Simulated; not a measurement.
# Nd2Cr2As2O2, PBE: a self-consistent calculation at fixed positions

Program: an electronic-structure code (development build), plane waves with its own PAW datasets. The cell is strained, with displaced atoms. It was generated, and needn't be a real material.

## Input

Lengths are in Å, energies in eV and positions fractional. Keys for the starting density, mixing and convergence are left out.

```yaml
crystal:
  lattice:
    - [3.812633, 0.040218, -0.027583]
    - [0.040218, 3.886608, 0.046482]
    - [-0.06167, 0.103924, 8.732673]
  atoms:
    - { symbol: Nd, position: [0.235897, 0.25819, 0.137839] }
    - { symbol: Nd, position: [0.727603, 0.740251, 0.86765] }
    - { symbol: Cr, position: [0.74797, 0.264065, 0.49606] }
    - { symbol: Cr, position: [0.258619, 0.737088, 0.500256] }
    - { symbol: As, position: [0.251866, 0.251063, 0.67502] }
    - { symbol: As, position: [0.754078, 0.746953, 0.329694] }
    - { symbol: O, position: [0.761131, 0.251337, 0.998239] }
    - { symbol: O, position: [0.241031, 0.742509, 0.002394] }
kpoints:
  mp_grid: { grid: [5, 5, 2], shift: [0.5, 0.5, 0.0] }
magnetization:
  spin_polarized: false
scf:
  occupations: { method: fermi_dirac }
  lower_state_search: "off"
hamiltonian:
  pseudopotentials: { kind: paw }
  xc: pbe
basis:
  ecutwfc: 420
```

## Result

- Free energy: -32269.9608 eV per cell, -4033.7451 eV per atom (its zero depends on the PAW datasets)
- Energy extrapolated to zero smearing: -32269.3886 eV per cell
- Valence electrons: 98
- k-points at the start of the run: 26
- Spin: not polarised

Electrons near each atom are the smooth valence density's integral over a sphere (radii in Å: Nd 1.40, Cr 1.40, As 1.40, O 0.95). The spheres may overlap, only waves up to 11 Å⁻¹ are summed, and the values aren't ionic charges.

| Atom | Electrons |
|---|---|
| Nd 1 | 11.74 |
| Nd 2 | 11.75 |
| Cr 3 | 13.60 |
| Cr 4 | 13.60 |
| As 5 | 14.38 |
| As 6 | 14.46 |
| O 7 | 5.76 |
| O 8 | 5.76 |

Long-wave Fourier components of the smooth valence density, as the integral over the cell of the density times exp(-iG·r), in electrons:

| h k l | d, Å | Re | Im |
|---|---|---|---|
| 0 0 1 | 8.730 | -11.5 | -0.42 |
| 0 0 2 | 4.365 | 17.2 | 0.98 |
| 0 1 0 | 3.885 | -3.42 | 0.00 |
| 1 0 0 | 3.812 | -0.37 | -0.04 |
| 0 1 1 | 3.582 | 8.73 | 0.00 |
| 0 1 -1 | 3.518 | -6.64 | -0.20 |
| 1 0 -1 | 3.512 | -7.09 | 1.59 |
| 1 0 1 | 3.475 | 8.99 | -1.84 |
| 0 1 2 | 2.937 | -29.9 | 0.73 |
| 0 0 3 | 2.910 | -0.32 | -1.03 |
| 1 0 -2 | 2.892 | 29.1 | 2.04 |
| 0 1 -2 | 2.868 | 26.0 | 1.12 |
| 1 0 2 | 2.850 | -28.9 | -0.20 |
| 1 1 0 | 2.750 | -4.45 | -1.47 |

This state isn't known to be the ground state. Spin polarisation was switched off, and a magnetic state may lie much lower.
